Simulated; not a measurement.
# SrSn2Ag2, PBE: a self-consistent calculation at fixed positions

Program: an electronic-structure code (development build), plane waves with its own PAW datasets. The cell is strained, with displaced atoms. It was generated, and needn't be a real material.

## Input

Lengths are in Å, energies in eV and positions fractional. Keys for the starting density, mixing and convergence are left out.

```yaml
crystal:
  lattice:
    - [-0.028456, 4.76615, 0.033558]
    - [4.747393, -0.028456, -0.007423]
    - [2.36879, 2.326701, -5.883147]
  atoms:
    - { symbol: Sr, position: [0.001946, 0.027677, 0.999918] }
    - { symbol: Sn, position: [0.402473, 0.400878, 0.235563] }
    - { symbol: Sn, position: [0.516182, 0.620484, 0.776639] }
    - { symbol: Ag, position: [0.747479, 0.280799, 0.420919] }
    - { symbol: Ag, position: [0.229993, 0.744499, 0.529863] }
kpoints:
  mp_grid: { grid: [4, 4, 3], shift: [0.5, 0.5, 0.0] }
magnetization:
  spin_polarized: false
scf:
  occupations: { method: fermi_dirac, width: 0.032 }
  lower_state_search: "off"
hamiltonian:
  pseudopotentials: { kind: paw }
  xc: pbe
basis:
  ecutwfc: 420
```

## Result

- Free energy: -30774.0664 eV per cell, -6154.8133 eV per atom (its zero depends on the PAW datasets)
- Energy extrapolated to zero smearing: -30774.0625 eV per cell
- Valence electrons: 76
- k-points at the start of the run: 24
- Spin: not polarised

Electrons near each atom are the smooth valence density's integral over a sphere (radii in Å: Sr 1.40, Sn 1.40, Ag 1.40). The spheres may overlap, only waves up to 11 Å⁻¹ are summed, and the values aren't ionic charges.

| Atom | Electrons |
|---|---|
| Sr 1 | 8.00 |
| Sn 2 | 12.47 |
| Sn 3 | 12.38 |
| Ag 4 | 18.17 |
| Ag 5 | 18.12 |

Long-wave Fourier components of the smooth valence density, as its integral over the cell times exp(-iG·r), in electrons:

| h k l | d, Å | Re | Im |
|---|---|---|---|
| 0 0 1 | 5.896 | -20.7 | -5.03 |
| 1 0 0 | 4.440 | -11.0 | -5.00 |
| 0 1 1 | 4.408 | -16.0 | -0.04 |
| 0 1 0 | 4.399 | -13.4 | 0.23 |
| 1 0 1 | 4.397 | 5.47 | -0.25 |
| 1 -1 0 | 3.384 | -5.78 | 2.12 |
| 1 1 1 | 3.343 | -5.20 | -2.40 |
| 1 0 -1 | 3.054 | -1.63 | 1.85 |
| 0 1 2 | 3.032 | 27.4 | 0.99 |
| 0 1 -1 | 3.023 | 24.2 | -3.68 |
| 1 0 2 | 3.011 | 3.83 | -3.25 |
| 1 -1 -1 | 2.950 | 35.0 | 3.14 |
| 0 0 2 | 2.948 | 7.33 | 7.04 |
| 1 -1 1 | 2.919 | 23.0 | 6.63 |

This state isn't known to be the ground state.
